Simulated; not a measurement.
# Tl2Au2P2Se6As, PBE: a self-consistent calculation at fixed positions

Program: an electronic-structure code (development build), plane waves with its own PAW datasets. The cell is a crystal's, with a point defect. It was generated, and needn't be a real material.

## Input

Lengths are in Å, energies in eV and positions fractional. Keys for the starting density, mixing and convergence are left out.

```yaml
crystal:
  lattice:
    - [6.239787, 3.604649, 0.010379]
    - [6.252937, -3.627107, 0.007957]
    - [-1.980834, -3.614755, -7.401165]
  atoms:
    - { symbol: Tl, position: [0.04637, 0.308735, 0.775356] }
    - { symbol: Tl, position: [0.920853, 0.7401, 0.260386] }
    - { symbol: Au, position: [0.239874, 0.767641, 0.998215] }
    - { symbol: Au, position: [0.757416, 0.243761, 0.99322] }
    - { symbol: P, position: [0.377194, 0.038884, 0.350408] }
    - { symbol: P, position: [0.626863, 0.971785, 0.639247] }
    - { symbol: Se, position: [0.425939, 0.234101, 0.175811] }
    - { symbol: Se, position: [0.589248, 0.757135, 0.800214] }
    - { symbol: Se, position: [0.990916, 0.818537, 0.662556] }
    - { symbol: Se, position: [0.524126, 0.674873, 0.345118] }
    - { symbol: Se, position: [0.992762, 0.213734, 0.336459] }
    - { symbol: Se, position: [0.453692, 0.332561, 0.660079] }
    - { symbol: As, position: [0.804497, 0.176597, 0.517866] }
kpoints:
  mp_grid: { grid: [4, 3, 3], shift: [0.0, 0.0, 0.0] }
magnetization:
  spin_polarized: false
scf:
  occupations: { method: fermi_dirac }
  lower_state_search: "off"
hamiltonian:
  pseudopotentials: { kind: paw }
  xc: pbe
basis:
  ecutwfc: 420
```

## Result

- Free energy: -88367.8371 eV per cell, -6797.5259 eV per atom (its zero depends on the PAW datasets)
- Energy extrapolated to zero smearing: -88367.7529 eV per cell
- Valence electrons: 185
- k-points at the start of the run: 19
- Spin: not polarised

Electrons near each atom are the smooth valence density's integral over a sphere (radii in Å: Tl 1.40, Au 1.40, P 1.39, Se 1.40, As 1.40). The spheres may overlap, only waves up to 11 Å⁻¹ are summed, and the values aren't ionic charges.

| Atom | Electrons |
|---|---|
| Tl 1 | 11.21 |
| Tl 2 | 11.12 |
| Au 3 | 17.73 |
| Au 4 | 17.72 |
| P 5 | 4.81 |
| P 6 | 5.02 |
| Se 7 | 14.94 |
| Se 8 | 14.96 |
| Se 9 | 15.29 |
| Se 10 | 14.99 |
| Se 11 | 15.03 |
| Se 12 | 14.98 |
| As 13 | 14.17 |

Long-wave Fourier components of the smooth valence density, as its integral over the cell times exp(-iG·r), in electrons:

| h k l | d, Å | Re | Im |
|---|---|---|---|
| 0 0 1 | 7.397 | -3.30 | 3.24 |
| 1 1 0 | 6.030 | 28.8 | 1.65 |
| 0 1 0 | 6.022 | 8.89 | -12.1 |
| 1 0 -1 | 6.007 | -1.46 | -15.1 |
| 0 1 1 | 5.472 | -11.7 | 5.91 |
| 1 0 0 | 5.457 | -3.59 | 15.0 |
| 1 1 -1 | 5.417 | 17.7 | -3.38 |
| 1 1 1 | 4.171 | -3.05 | -1.15 |
| 0 1 -1 | 4.141 | 3.57 | 7.98 |
| 1 0 -2 | 4.138 | 12.1 | 2.37 |
| 0 0 2 | 3.699 | -17.0 | 0.34 |
| 0 1 2 | 3.633 | -6.37 | -16.6 |
| 1 0 1 | 3.627 | -11.6 | -10.4 |
| 1 -1 -1 | 3.616 | -21.5 | -11.5 |

This state isn't known to be the ground state.
